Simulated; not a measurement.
# Hg4Rb4, r2SCANh: a self-consistent calculation at fixed positions

Program: an electronic-structure code (development build), plane waves with its own PAW datasets. The cell is a known structure type with other elements put in, then strained and with its atoms displaced. It was generated, and needn't be a real material.

## Input

Lengths are in Å, energies in eV and positions fractional. Keys for the starting density, mixing and convergence are left out.

```yaml
crystal:
  lattice:
    - [6.671239, 0.108956, 0.131715]
    - [-0.221472, 6.668415, -0.00839]
    - [-1.371616, -2.030869, 6.616382]
  atoms:
    - { symbol: Hg, position: [0.193116, 0.102027, 0.30279] }
    - { symbol: Hg, position: [0.800979, 0.875353, 0.705428] }
    - { symbol: Rb, position: [0.669107, 0.77888, 0.154209] }
    - { symbol: Rb, position: [0.314067, 0.206237, 0.821819] }
    - { symbol: Hg, position: [0.88462, 0.291555, 0.051254] }
    - { symbol: Hg, position: [0.136195, 0.6967, 0.946964] }
    - { symbol: Rb, position: [0.297529, 0.656513, 0.497057] }
    - { symbol: Rb, position: [0.7355, 0.356852, 0.534212] }
kpoints:
  mp_grid: { grid: [2, 2, 2], shift: [0, 0, 0] }
magnetization:
  spin_polarized: false
scf:
  occupations: { method: cold, width: 0.2045 }
hamiltonian:
  pseudopotentials: { kind: paw }
  xc: r2scanh
basis:
  ecutwfc: 500
```

## Result

The hybrid ran on the mesh above. Its free energy and density were then corrected to a 3×3×3 mesh, by adding the change that an r2SCAN run showed between the two meshes.

- Free energy: -68419.7793 eV per cell, -8552.4724 eV per atom (its zero depends on the PAW datasets)
- Valence electrons: 116
- k-points at the start of the run: 8
- Spin: not polarised

Electrons near each atom are the smooth valence density's integral over a sphere (radii in Å: Hg 1.40, Rb 1.40). The spheres may overlap, only waves up to 11 Å⁻¹ are summed, and the values aren't ionic charges.

| Atom | Electrons |
|---|---|
| Hg 1 | 18.58 |
| Hg 2 | 18.59 |
| Rb 3 | 7.47 |
| Rb 4 | 7.48 |
| Hg 5 | 18.57 |
| Hg 6 | 18.59 |
| Rb 7 | 7.48 |
| Rb 8 | 7.48 |

Long-wave Fourier components of the smooth valence density, as its integral over the cell times exp(-iG·r), in electrons:

| h k l | d, Å | Re | Im |
|---|---|---|---|
| 0 0 1 | 6.641 | 16.2 | 2.45 |
| 1 0 0 | 6.547 | 28.0 | -1.48 |
| 0 1 0 | 6.384 | 11.3 | 2.06 |
| 0 1 -1 | 5.462 | 11.3 | 2.01 |
| 1 0 -1 | 5.190 | 32.7 | 0.43 |
| 1 -1 0 | 4.744 | 0.58 | 2.08 |
| 1 1 0 | 4.415 | 2.43 | -4.17 |
| 1 1 -1 | 4.411 | 40.1 | 3.32 |
| 1 0 1 | 4.268 | 3.87 | -0.81 |
| 0 1 1 | 4.052 | -25.8 | -1.71 |
| 1 -1 1 | 4.007 | -24.6 | 3.28 |
| 1 -1 -1 | 3.729 | -18.1 | 3.31 |
| 0 1 -2 | 3.374 | -30.2 | -2.74 |
| 0 0 2 | 3.321 | 3.74 | -1.06 |

This state isn't known to be the ground state.
